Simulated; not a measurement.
# Zn2SrSb2, r2SCAN: a self-consistent calculation at fixed positions

Program: an electronic-structure code (development build), plane waves with its own PAW datasets. The cell is strained, with displaced atoms. It was generated, and needn't be a real material.

## Input

Lengths are in Å, energies in eV and positions fractional. Keys for the starting density, mixing and convergence are left out.

```yaml
crystal:
  lattice:
    - [2.246941, 3.997601, 0.010443]
    - [-2.266535, 4.008913, 0.016943]
    - [-0.011145, 0.027112, 7.636964]
  atoms:
    - { symbol: Zn, position: [0.31214, 0.355458, 0.64449] }
    - { symbol: Zn, position: [0.677181, 0.651217, 0.372423] }
    - { symbol: Sr, position: [0.992921, 0.008427, 0.988184] }
    - { symbol: Sb, position: [0.322309, 0.331875, 0.258244] }
    - { symbol: Sb, position: [0.64386, 0.66817, 0.721636] }
kpoints:
  mp_grid: { grid: [5, 5, 3], shift: [0.5, 0.0, 0.5] }
magnetization:
  spin_polarized: false
scf:
  occupations: { method: gaussian, width: 0.1832 }
  lower_state_search: "off"
hamiltonian:
  pseudopotentials: { kind: paw }
  xc: r2scan
basis:
  ecutwfc: 500
```

## Result

- Free energy: -23207.6175 eV per cell, -4641.5235 eV per atom (its zero depends on the PAW datasets)
- Energy extrapolated to zero smearing: -23207.6172 eV per cell
- Valence electrons: 64
- k-points at the start of the run: 38
- Spin: not polarised

Electrons near each atom are the smooth valence density's integral over a sphere (radii in Å: Zn 1.40, Sr 1.40, Sb 1.40). The spheres may overlap, only waves up to 11 Å⁻¹ are summed, and the values aren't ionic charges.

| Atom | Electrons |
|---|---|
| Zn 1 | 11.11 |
| Zn 2 | 11.12 |
| Sr 3 | 8.02 |
| Sb 4 | 13.23 |
| Sb 5 | 13.31 |

Long-wave Fourier components of the smooth valence density, as its integral over the cell times exp(-iG·r), in electrons:

| h k l | d, Å | Re | Im |
|---|---|---|---|
| 0 0 1 | 7.637 | -9.32 | 1.15 |
| 1 1 0 | 4.003 | -13.6 | -1.29 |
| 0 1 0 | 3.940 | -16.1 | -0.08 |
| 1 0 0 | 3.923 | -13.3 | -1.23 |
| 0 0 2 | 3.818 | -17.4 | -1.43 |
| 1 1 1 | 3.556 | 17.8 | 3.80 |
| 1 1 -1 | 3.535 | 6.65 | 0.02 |
| 0 1 1 | 3.510 | 7.24 | -2.27 |
| 0 1 -1 | 3.493 | 19.9 | -1.98 |
| 1 0 1 | 3.491 | 7.28 | -2.37 |
| 1 0 -1 | 3.489 | 15.9 | -0.05 |
| 1 1 2 | 2.773 | 23.4 | 0.22 |
| 1 1 -2 | 2.753 | 2.29 | -2.39 |
| 0 1 2 | 2.750 | 3.89 | 3.26 |

This state isn't known to be the ground state.
